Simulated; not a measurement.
# Co2Cl4Br, LDA with spin-orbit coupling: a self-consistent calculation at fixed positions

Program: an electronic-structure code (development build), plane waves with its own PAW datasets. The cell is a crystal's, with a point defect. It was generated, and needn't be a real material.

## Input

Lengths are in Å, energies in eV and positions fractional. Keys for the starting density, mixing and convergence are left out.

```yaml
crystal:
  lattice:
    - [6.014462, 3.224721, -0.324987]
    - [-2.05577, 3.312968, -0.004339]
    - [1.741987, 0.914942, 6.34323]
  atoms:
    - { symbol: Co, position: [0.97418, 0.008871, 0.011691] }
    - { symbol: Co, position: [0.492394, 0.521566, 0.984108] }
    - { symbol: Cl, position: [0.253579, 0.493495, 0.739065] }
    - { symbol: Cl, position: [0.750341, 0.011889, 0.74541] }
    - { symbol: Cl, position: [0.219961, 0.9877, 0.253891] }
    - { symbol: Cl, position: [0.764953, 0.514105, 0.258947] }
    - { symbol: Br, position: [0.593876, 0.183299, 0.5273] }
kpoints:
  mp_grid: { grid: [3, 5, 3], shift: [0.0, 0.0, 0.0] }
magnetization:
  noncollinear: true
  spin_orbit: true
scf:
  occupations: { method: fermi_dirac }
hamiltonian:
  pseudopotentials: { kind: paw_fr }
  xc: lda
basis:
  ecutwfc: 420
```

## Result

- Free energy: -16990.4451 eV per cell, -2427.2064 eV per atom (its zero depends on the PAW datasets)
- Energy extrapolated to zero smearing: -16990.1105 eV per cell
- Valence electrons: 69
- k-points at the start of the run: 23
- Spin: spinor wavefunctions, with every site's spin moment under 0.01 μB

Electrons near each atom are the smooth valence density's integral over a sphere (radii in Å: Co 1.39, Cl 1.28, Br 1.40). The spheres may overlap, only waves up to 11 Å⁻¹ are summed, and the values aren't ionic charges.

| Atom | Electrons |
|---|---|
| Co 1 | 15.86 |
| Co 2 | 15.78 |
| Cl 3 | 6.06 |
| Cl 4 | 6.23 |
| Cl 5 | 6.04 |
| Cl 6 | 6.15 |
| Br 7 | 6.26 |

Long-wave Fourier components of the smooth valence density, as its integral over the cell times exp(-iG·r), in electrons:

| h k l | d, Å | Re | Im |
|---|---|---|---|
| 1 0 0 | 6.603 | -3.30 | 4.81 |
| 0 0 1 | 6.429 | 24.5 | 1.32 |
| 1 0 1 | 5.317 | 3.82 | -6.07 |
| 1 0 -1 | 4.121 | 3.39 | 3.89 |
| 0 1 0 | 3.891 | 1.71 | -2.21 |
| 1 -1 0 | 3.443 | 23.6 | 3.50 |
| 0 1 -1 | 3.339 | -2.31 | 6.18 |
| 0 1 1 | 3.319 | 0.51 | 1.71 |
| 2 0 0 | 3.301 | 11.3 | 1.91 |
| 2 0 1 | 3.289 | 24.4 | 8.62 |
| 1 1 0 | 3.268 | 26.9 | 3.51 |
| 1 0 2 | 3.224 | -3.01 | -0.35 |
| 1 -1 1 | 3.223 | 13.1 | 6.20 |
| 0 0 2 | 3.215 | 13.4 | -0.50 |

A later search on this cell and these settings reached a lower state, so the state above isn't the ground state.
